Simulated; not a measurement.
# C2Br6F6Si2, PBE: a self-consistent calculation at fixed positions

Program: an electronic-structure code (development build), plane waves with its own PAW datasets. The cell is a known structure type with other elements put in, then strained and with its atoms displaced. It was generated, and needn't be a real material.

## Input

Lengths are in Å, energies in eV and positions fractional. Keys for the starting density, mixing and convergence are left out.

```yaml
crystal:
  lattice:
    - [5.871276, 4.838167, -0.040303]
    - [6.109648, -5.133979, -0.0474]
    - [0.350899, -0.012212, -6.247722]
  atoms:
    - { symbol: C, position: [0.360712, 0.345981, 0.242452] }
    - { symbol: C, position: [0.644917, 0.659993, 0.750075] }
    - { symbol: Br, position: [0.282945, 0.965681, 0.204933] }
    - { symbol: Br, position: [0.046547, 0.702317, 0.813936] }
    - { symbol: Br, position: [0.700373, 0.056747, 0.791698] }
    - { symbol: Br, position: [0.954357, 0.308614, 0.193377] }
    - { symbol: F, position: [0.384366, 0.366032, 0.031619] }
    - { symbol: F, position: [0.633968, 0.626946, 0.980984] }
    - { symbol: Br, position: [0.172583, 0.156293, 0.644033] }
    - { symbol: Br, position: [0.831727, 0.827133, 0.372241] }
    - { symbol: Si, position: [0.186962, 0.177758, 0.31482] }
    - { symbol: Si, position: [0.79324, 0.79288, 0.660272] }
    - { symbol: F, position: [0.50415, 0.27781, 0.32733] }
    - { symbol: F, position: [0.722775, 0.47821, 0.681556] }
    - { symbol: F, position: [0.474251, 0.710558, 0.681609] }
    - { symbol: F, position: [0.295687, 0.499415, 0.33545] }
kpoints:
  mp_grid: { grid: [3, 3, 3], shift: [0.5, 0.0, 0.0] }
magnetization:
  spin_polarized: false
scf:
  occupations: { method: fermi_dirac }
  lower_state_search: "off"
hamiltonian:
  pseudopotentials: { kind: paw }
  xc: pbe
basis:
  ecutwfc: 420
```

## Result

- Free energy: -23320.1574 eV per cell, -1457.5098 eV per atom (its zero depends on the PAW datasets)
- Energy extrapolated to zero smearing: -23320.1574 eV per cell
- Valence electrons: 100
- k-points at the start of the run: 14
- Spin: not polarised

Electrons near each atom are the smooth valence density's integral over a sphere (radii in Å: C 1.06, Br 1.40, F 0.96, Si 1.40). The spheres may overlap, only waves up to 11 Å⁻¹ are summed, and the values aren't ionic charges.

| Atom | Electrons |
|---|---|
| C 1 | 5.86 |
| C 2 | 4.75 |
| Br 3 | 6.45 |
| Br 4 | 6.18 |
| Br 5 | 6.12 |
| Br 6 | 6.29 |
| F 7 | 6.87 |
| F 8 | 6.72 |
| Br 9 | 6.28 |
| Br 10 | 6.47 |
| Si 11 | 5.02 |
| Si 12 | 5.03 |
| F 13 | 6.96 |
| F 14 | 6.67 |
| F 15 | 6.79 |
| F 16 | 6.82 |

Long-wave Fourier components of the smooth valence density, as its integral over the cell times exp(-iG·r), in electrons:

| h k l | d, Å | Re | Im |
|---|---|---|---|
| 0 1 0 | 7.841 | -13.2 | -1.53 |
| 1 0 0 | 7.476 | -13.8 | -0.30 |
| 0 0 1 | 6.245 | -1.71 | 0.22 |
| 1 1 0 | 5.973 | -4.81 | -0.25 |
| 0 1 1 | 4.989 | -24.8 | -0.19 |
| 1 -1 0 | 4.982 | 25.9 | -2.82 |
| 1 0 1 | 4.887 | -22.9 | 0.80 |
| 0 1 -1 | 4.787 | 15.9 | -0.28 |
| 1 0 -1 | 4.704 | 16.7 | 0.32 |
| 1 1 1 | 4.460 | 15.1 | 0.48 |
| 1 1 -1 | 4.186 | -14.0 | -2.42 |
| 0 2 0 | 3.920 | -8.03 | -0.57 |
| 1 -1 -1 | 3.896 | 1.56 | 1.47 |
| 1 -1 1 | 3.893 | -0.68 | -3.64 |

This state isn't known to be the ground state.
